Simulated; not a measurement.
# TlCl, a composed functional: a self-consistent calculation at fixed positions

Program: an electronic-structure code (development build), plane waves with its own PAW datasets. The cell matches entry 1011364 of the Crystallography Open Database, at 1.053 times its volume per atom.

## Input

Lengths are in Å, energies in eV and positions fractional. Keys for the starting density, mixing and convergence are left out.

```yaml
crystal:
  lattice:
    - [3.896847, 0.0, 0.0]
    - [0.0, 3.896847, 0.0]
    - [0.0, 0.0, 3.896847]
  atoms:
    - { symbol: Tl, position: [0.0, 0.0, 0.0] }
    - { symbol: Cl, position: [0.5, 0.5, 0.5] }
kpoints:
  mp_grid: { grid: [3, 3, 3], shift: [0, 0, 0] }
magnetization:
  spin_polarized: false
scf:
  occupations: { method: fermi_dirac }
hamiltonian:
  pseudopotentials: { kind: paw }
  xc:
    exchange: pbe
    correlation: pbe
    exx: [{ coeff: 0.194, omega: 0.939 }, { coeff: 0.041 }]
basis:
  ecutwfc: 420
```

## Result

The hybrid ran on the mesh above. Its free energy and density were then corrected to a 5×5×5 mesh, by adding the change that a PBE run showed between the two meshes.

- Free energy: -12527.9280 eV per cell, -6263.9640 eV per atom (its zero depends on the PAW datasets)
- Valence electrons: 20
- k-points at the start of the run: 4
- Spin: not polarised

Electrons near each atom are the smooth valence density's integral over a sphere (radii in Å: Tl 1.40, Cl 1.28). The spheres may overlap, only waves up to 11 Å⁻¹ are summed, and the values aren't ionic charges.

| Atom | Electrons |
|---|---|
| Tl 1 | 11.10 |
| Cl 2 | 6.17 |

Long-wave Fourier components of the smooth valence density, as its integral over the cell times exp(-iG·r), in electrons:

| h k l | d, Å | Re | Im |
|---|---|---|---|
| 0 0 1 | 3.897 | 3.88 | 0.00 |
| 0 1 0 | 3.897 | 3.88 | 0.00 |
| 1 0 0 | 3.897 | 3.88 | 0.00 |
| 0 1 1 | 2.756 | 9.39 | 0.00 |
| 0 1 -1 | 2.756 | 9.39 | 0.00 |
| 1 0 1 | 2.756 | 9.39 | 0.00 |
| 1 0 -1 | 2.756 | 9.39 | 0.00 |
| 1 1 0 | 2.756 | 9.39 | 0.00 |
| 1 -1 0 | 2.756 | 9.39 | 0.00 |
| 1 1 1 | 2.250 | 2.85 | 0.00 |
| 1 1 -1 | 2.250 | 2.85 | 0.00 |
| 1 -1 1 | 2.250 | 2.85 | 0.00 |
| 1 -1 -1 | 2.250 | 2.85 | 0.00 |
| 0 0 2 | 1.948 | 4.88 | 0.00 |

This state isn't known to be the ground state.
